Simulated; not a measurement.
# NbSn3, PBE +U: a self-consistent calculation at fixed positions

Program: an electronic-structure code (development build), plane waves with its own PAW datasets. The cell is a known structure type with other elements put in, then strained and with its atoms displaced. It was generated, and needn't be a real material.

## Input

Lengths are in Å, energies in eV and positions fractional. Keys for the starting density, mixing and convergence are left out.

```yaml
crystal:
  lattice:
    - [4.497753, 0.096207, 0.153962]
    - [0.096207, 4.304674, 0.005285]
    - [0.153962, 0.005285, 4.466053]
  atoms:
    - { symbol: Nb, position: [0.011683, 0.998401, 0.006008] }
    - { symbol: Sn, position: [0.012909, 0.471458, 0.487691] }
    - { symbol: Sn, position: [0.493295, 0.989077, 0.471086] }
    - { symbol: Sn, position: [0.520614, 0.520063, 0.997599] }
kpoints:
  mp_grid: { grid: [4, 4, 4], shift: [0.0, 0.0, 0.5] }
magnetization:
  spin_polarized: false
scf:
  occupations: { method: methfessel_paxton, width: 0.0529 }
  lower_state_search: "off"
hamiltonian:
  pseudopotentials: { kind: paw }
  xc: pbe
  hubbard:
    projectors: all-electron-ortho-atomic
    sites: [{ species: Nb, l: d, u_eff: 2.47 }]
basis:
  ecutwfc: 420
```

## Result

- Free energy: -22620.1189 eV per cell, -5655.0297 eV per atom (its zero depends on the PAW datasets)
- Energy extrapolated to zero smearing: -22620.1189 eV per cell
- Valence electrons: 55
- k-points at the start of the run: 32
- Spin: not polarised

Electrons near each atom are the smooth valence density's integral over a sphere (radii in Å: Nb 1.40, Sn 1.40). The spheres may overlap, only waves up to 11 Å⁻¹ are summed, and the values aren't ionic charges.

| Atom | Electrons |
|---|---|
| Nb 1 | 11.22 |
| Sn 2 | 12.36 |
| Sn 3 | 12.37 |
| Sn 4 | 12.37 |

Eigenvalues of the Hubbard occupation matrices (for one spin):

- Nb 1 4d: 0.34 0.36 0.42 0.46 0.70

Long-wave Fourier components of the smooth valence density, as its integral over the cell times exp(-iG·r), in electrons:

| h k l | d, Å | Re | Im |
|---|---|---|---|
| 1 0 0 | 4.487 | -1.15 | -0.64 |
| 0 0 1 | 4.458 | -0.98 | -2.96 |
| 0 1 0 | 4.302 | -0.91 | 0.25 |
| 1 0 1 | 3.277 | -1.61 | 2.12 |
| 1 1 0 | 3.175 | -1.55 | -4.41 |
| 0 1 1 | 3.096 | -1.36 | 0.74 |
| 0 1 -1 | 3.095 | -1.29 | 3.34 |
| 1 0 -1 | 3.059 | -1.43 | 1.14 |
| 1 -1 0 | 3.039 | -1.16 | 1.75 |
| 1 1 1 | 2.648 | 26.9 | 1.02 |
| 1 -1 1 | 2.567 | 26.4 | -0.81 |
| 1 1 -1 | 2.529 | 25.9 | -2.32 |
| 1 -1 -1 | 2.459 | 24.7 | -3.95 |
| 2 0 0 | 2.243 | 22.2 | -2.67 |

This state isn't known to be the ground state.
